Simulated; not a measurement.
# I2AuGeTe4, a composed functional: a self-consistent calculation at fixed positions

Program: an electronic-structure code (development build), plane waves with its own PAW datasets. The cell is a known structure type with other elements put in, at an estimated volume. It was generated, and needn't be a real material.

## Input

Lengths are in Å, energies in eV and positions fractional. Keys for the starting density, mixing and convergence are left out.

```yaml
crystal:
  lattice:
    - [-4.242444, 4.242444, 3.588241]
    - [4.242444, -4.242444, 3.588241]
    - [4.242444, 4.242444, -3.588241]
  atoms:
    - { symbol: I, position: [0.5, 0.0, 0.5] }
    - { symbol: I, position: [0.0, 0.5, 0.5] }
    - { symbol: Au, position: [0.5, 0.5, 0.0] }
    - { symbol: Ge, position: [0.0, 0.0, 0.0] }
    - { symbol: Te, position: [0.40113, 0.40113, 0.35148] }
    - { symbol: Te, position: [0.59887, 0.95035, 0.0] }
    - { symbol: Te, position: [0.04965, 0.04965, 0.64852] }
    - { symbol: Te, position: [0.95035, 0.59887, 0.0] }
kpoints:
  mp_grid: { grid: [4, 4, 3], shift: [0.0, 0.0, 0.0] }
magnetization:
  spin_polarized: false
scf:
  occupations: { method: tetrahedron }
  lower_state_search: "off"
hamiltonian:
  pseudopotentials: { kind: paw }
  xc:
    exchange: { pbe: { weight: 1.0, kappa: 0.929, mu: 0.1784 } }
    correlation: pbe
basis:
  ecutwfc: 420
```

## Result

- Free energy: -60090.7875 eV per cell, -7511.3484 eV per atom (its zero depends on the PAW datasets)
- Valence electrons: 131
- k-points at the start of the run: 17
- Spin: not polarised

Electrons near each atom are the smooth valence density's integral over a sphere (radii in Å: I 1.40, Au 1.40, Ge 1.40, Te 1.40). The spheres may overlap, only waves up to 11 Å⁻¹ are summed, and the values aren't ionic charges.

| Atom | Electrons |
|---|---|
| I 1 | 14.93 |
| I 2 | 14.93 |
| Au 3 | 17.70 |
| Ge 4 | 12.86 |
| Te 5 | 13.95 |
| Te 6 | 13.95 |
| Te 7 | 13.95 |
| Te 8 | 13.95 |

Long-wave Fourier components of the smooth valence density, as its integral over the cell times exp(-iG·r), in electrons:

| h k l | d, Å | Re | Im |
|---|---|---|---|
| 0 0 1 | 6.000 | 10.9 | 0.00 |
| 1 -1 0 | 6.000 | 10.9 | 0.00 |
| 0 1 0 | 5.479 | -0.46 | 0.00 |
| 0 1 -1 | 5.479 | -0.47 | 0.00 |
| 1 0 0 | 5.479 | -0.46 | 0.00 |
| 1 0 -1 | 5.479 | -0.47 | 0.00 |
| 1 -1 1 | 4.242 | 23.3 | 0.00 |
| 1 -1 -1 | 4.242 | 23.3 | 0.00 |
| 1 1 -1 | 3.588 | 6.20 | 0.00 |
| 0 1 1 | 3.354 | -4.26 | 29.0 |
| 0 1 -2 | 3.354 | -4.26 | 29.0 |
| 1 0 1 | 3.354 | -4.26 | 29.0 |
| 1 0 -2 | 3.354 | -4.26 | 29.0 |
| 1 -2 0 | 3.354 | -4.26 | 29.0 |

This state isn't known to be the ground state.
